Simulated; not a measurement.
# Sr4Zn4As6, PBE: a self-consistent calculation at fixed positions

Program: an electronic-structure code (development build), plane waves with its own PAW datasets. The cell is strained, with displaced atoms. It was generated, and needn't be a real material.

## Input

Lengths are in Å, energies in eV and positions fractional. Keys for the starting density, mixing and convergence are left out.

```yaml
crystal:
  lattice:
    - [0.07196, 4.375969, -0.079937]
    - [7.906603, -2.05155, -0.142551]
    - [-0.759522, 2.3508, -9.297646]
  atoms:
    - { symbol: Sr, position: [0.265763, 0.86281, 0.34602] }
    - { symbol: Sr, position: [0.719858, 0.149211, 0.695654] }
    - { symbol: Sr, position: [0.359525, 0.71108, 0.939856] }
    - { symbol: Sr, position: [0.559258, 0.248041, 0.072192] }
    - { symbol: Zn, position: [0.051714, 0.78909, 0.692248] }
    - { symbol: Zn, position: [0.96284, 0.245279, 0.298392] }
    - { symbol: Zn, position: [0.410294, 0.472067, 0.667536] }
    - { symbol: Zn, position: [0.634809, 0.539696, 0.342282] }
    - { symbol: As, position: [0.038602, 0.004697, 0.840489] }
    - { symbol: As, position: [0.93008, 0.98632, 0.115971] }
    - { symbol: As, position: [0.163701, 0.512701, 0.180942] }
    - { symbol: As, position: [0.914165, 0.500491, 0.789602] }
    - { symbol: As, position: [0.331615, 0.246739, 0.458462] }
    - { symbol: As, position: [0.608221, 0.740263, 0.540368] }
kpoints:
  mp_grid: { grid: [4, 3, 2], shift: [0.0, 0.0, 0.5] }
magnetization:
  spin_polarized: false
scf:
  occupations: { method: fermi_dirac }
  lower_state_search: "off"
hamiltonian:
  pseudopotentials: { kind: paw }
  xc: pbe
basis:
  ecutwfc: 420
```

## Result

- Free energy: -56597.8076 eV per cell, -4042.7005 eV per atom (its zero depends on the PAW datasets)
- Energy extrapolated to zero smearing: -56597.7869 eV per cell
- Valence electrons: 178
- k-points at the start of the run: 12
- Spin: not polarised

Electrons near each atom are the smooth valence density's integral over a sphere (radii in Å: Sr 1.40, Zn 1.40, As 1.40). The spheres may overlap, only waves up to 11 Å⁻¹ are summed, and the values aren't ionic charges.

| Atom | Electrons |
|---|---|
| Sr 1 | 8.10 |
| Sr 2 | 8.18 |
| Sr 3 | 8.13 |
| Sr 4 | 8.11 |
| Zn 5 | 11.64 |
| Zn 6 | 11.35 |
| Zn 7 | 11.49 |
| Zn 8 | 11.34 |
| As 9 | 14.40 |
| As 10 | 14.12 |
| As 11 | 14.23 |
| As 12 | 14.35 |
| As 13 | 14.14 |
| As 14 | 14.27 |

Long-wave Fourier components of the smooth valence density, as its integral over the cell times exp(-iG·r), in electrons:

| h k l | d, Å | Re | Im |
|---|---|---|---|
| 0 0 1 | 9.269 | -10.9 | 3.89 |
| 0 1 0 | 7.925 | -10.8 | 1.75 |
| 0 1 -1 | 6.222 | 29.0 | -3.50 |
| 0 1 1 | 5.843 | -3.73 | 1.23 |
| 0 0 2 | 4.635 | -24.8 | -3.56 |
| 1 0 1 | 4.163 | 20.8 | 4.80 |
| 1 0 0 | 4.130 | 16.2 | -6.27 |
| 1 -1 1 | 4.120 | -1.00 | 2.91 |
| 0 1 -2 | 4.116 | 10.2 | 1.94 |
| 1 -1 0 | 4.029 | 21.3 | 4.29 |
| 0 2 0 | 3.963 | 8.62 | -2.73 |
| 0 1 2 | 3.894 | 20.5 | 4.59 |
| 0 2 -1 | 3.730 | 32.1 | -7.29 |
| 0 2 1 | 3.563 | 31.6 | 2.39 |

This state isn't known to be the ground state.
